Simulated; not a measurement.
# Sr2Te2Se2, PBEsol: a self-consistent calculation at fixed positions

Program: an electronic-structure code (development build), plane waves with its own PAW datasets. The cell is a known structure type with other elements put in, at an estimated volume. It was generated, and needn't be a real material.

## Input

Lengths are in Å, energies in eV and positions fractional. Keys for the starting density, mixing and convergence are left out.

```yaml
crystal:
  lattice:
    - [4.477224, 0.0, 0.0]
    - [0.0, 4.477224, 0.0]
    - [0.0, 0.0, 7.550372]
  atoms:
    - { symbol: Sr, position: [0.25, 0.25, 0.2015] }
    - { symbol: Sr, position: [0.75, 0.75, 0.7985] }
    - { symbol: Te, position: [0.75, 0.25, 0.0] }
    - { symbol: Te, position: [0.25, 0.75, 0.0] }
    - { symbol: Se, position: [0.25, 0.25, 0.6429] }
    - { symbol: Se, position: [0.75, 0.75, 0.3571] }
kpoints:
  mp_grid: { grid: [4, 4, 3], shift: [0.0, 0.0, 0.0] }
magnetization:
  spin_polarized: false
scf:
  occupations: { method: methfessel_paxton, width: 0.0506 }
  lower_state_search: "off"
hamiltonian:
  pseudopotentials: { kind: paw }
  xc: pbesol
basis:
  ecutwfc: 420
```

## Result

- Free energy: -31634.9107 eV per cell, -5272.4851 eV per atom (its zero depends on the PAW datasets)
- Energy extrapolated to zero smearing: -31634.9097 eV per cell
- Valence electrons: 84
- k-points at the start of the run: 12
- Spin: not polarised

Electrons near each atom are the smooth valence density's integral over a sphere (radii in Å: Sr 1.40, Te 1.40, Se 1.40). The spheres may overlap, only waves up to 11 Å⁻¹ are summed, and the values aren't ionic charges.

| Atom | Electrons |
|---|---|
| Sr 1 | 8.46 |
| Sr 2 | 8.46 |
| Te 3 | 14.45 |
| Te 4 | 14.45 |
| Se 5 | 14.77 |
| Se 6 | 14.77 |

Long-wave Fourier components of the smooth valence density, as its integral over the cell times exp(-iG·r), in electrons:

| h k l | d, Å | Re | Im |
|---|---|---|---|
| 0 0 1 | 7.550 | 15.4 | 0.00 |
| 0 1 1 | 3.851 | 8.12 | 0.00 |
| 0 1 -1 | 3.851 | -8.12 | 0.00 |
| 1 0 1 | 3.851 | 8.12 | 0.00 |
| 1 0 -1 | 3.851 | -8.12 | 0.00 |
| 0 0 2 | 3.775 | 7.18 | 0.00 |
| 1 1 0 | 3.166 | -12.5 | 0.00 |
| 1 -1 0 | 3.166 | 12.5 | 0.00 |
| 1 1 1 | 2.920 | 28.9 | 0.00 |
| 1 1 -1 | 2.920 | 28.9 | 0.00 |
| 1 -1 1 | 2.920 | -28.9 | 0.00 |
| 1 -1 -1 | 2.920 | -28.9 | 0.00 |
| 0 1 2 | 2.886 | -25.8 | 0.00 |
| 0 1 -2 | 2.886 | 25.8 | 0.00 |

This state isn't known to be the ground state.
